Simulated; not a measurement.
# Sr2Cu2O8, PBE: a self-consistent calculation at fixed positions

Program: an electronic-structure code (development build), plane waves with its own PAW datasets. The cell is a known structure type with other elements put in, at an estimated volume. It was generated, and needn't be a real material.

## Input

Lengths are in Å, energies in eV and positions fractional. Keys for the starting density, mixing and convergence are left out.

```yaml
crystal:
  lattice:
    - [0.0, 5.385652, 0.0]
    - [5.385652, 0.0, 0.0]
    - [2.692826, 2.692826, -6.005935]
  atoms:
    - { symbol: Sr, position: [0.875, 0.625, 0.75] }
    - { symbol: Sr, position: [0.125, 0.375, 0.25] }
    - { symbol: Cu, position: [0.375, 0.125, 0.75] }
    - { symbol: Cu, position: [0.625, 0.875, 0.25] }
    - { symbol: O, position: [0.1579, 0.2806, 0.9134] }
    - { symbol: O, position: [0.7806, 0.9287, 0.4134] }
    - { symbol: O, position: [0.4287, 0.806, 0.9134] }
    - { symbol: O, position: [0.306, 0.6579, 0.4134] }
    - { symbol: O, position: [0.8421, 0.7194, 0.0866] }
    - { symbol: O, position: [0.2194, 0.0713, 0.5866] }
    - { symbol: O, position: [0.5713, 0.194, 0.0866] }
    - { symbol: O, position: [0.694, 0.3421, 0.5866] }
kpoints:
  mp_grid: { grid: [4, 4, 3], shift: [0.0, 0.0, 0.0] }
magnetization:
  spin_polarized: false
scf:
  occupations: { method: tetrahedron }
  lower_state_search: "off"
hamiltonian:
  pseudopotentials: { kind: paw }
  xc: pbe
basis:
  ecutwfc: 420
```

## Result

- Free energy: -24864.8927 eV per cell, -2072.0744 eV per atom (its zero depends on the PAW datasets)
- Valence electrons: 106
- k-points at the start of the run: 26
- Spin: not polarised

Electrons near each atom are the smooth valence density's integral over a sphere (radii in Å: Sr 1.40, Cu 1.40, O 0.95). The spheres may overlap, only waves up to 11 Å⁻¹ are summed, and the values aren't ionic charges.

| Atom | Electrons |
|---|---|
| Sr 1 | 8.04 |
| Sr 2 | 8.04 |
| Cu 3 | 20.14 |
| Cu 4 | 20.14 |
| O 5 | 5.49 |
| O 6 | 5.49 |
| O 7 | 5.49 |
| O 8 | 5.49 |
| O 9 | 5.49 |
| O 10 | 5.49 |
| O 11 | 5.49 |
| O 12 | 5.49 |

Long-wave Fourier components of the smooth valence density, as its integral over the cell times exp(-iG·r), in electrons:

| h k l | d, Å | Re | Im |
|---|---|---|---|
| 0 1 0 | 4.914 | 19.1 | 0.00 |
| 0 1 1 | 4.914 | 19.1 | 0.00 |
| 1 0 0 | 4.914 | -19.1 | 0.00 |
| 1 0 1 | 4.914 | 19.1 | 0.00 |
| 1 1 0 | 3.216 | -40.3 | 0.00 |
| 1 1 2 | 3.216 | 40.3 | 0.00 |
| 1 -1 1 | 3.216 | 40.3 | 0.00 |
| 1 -1 -1 | 3.216 | -40.3 | 0.00 |
| 0 1 2 | 3.213 | -21.4 | 0.00 |
| 0 1 -1 | 3.213 | -21.4 | 0.00 |
| 1 0 2 | 3.213 | 21.4 | 0.00 |
| 1 0 -1 | 3.213 | -21.4 | 0.00 |
| 0 0 2 | 3.003 | -21.4 | 0.00 |
| 0 2 1 | 2.693 | 17.0 | 0.00 |

This state isn't known to be the ground state.
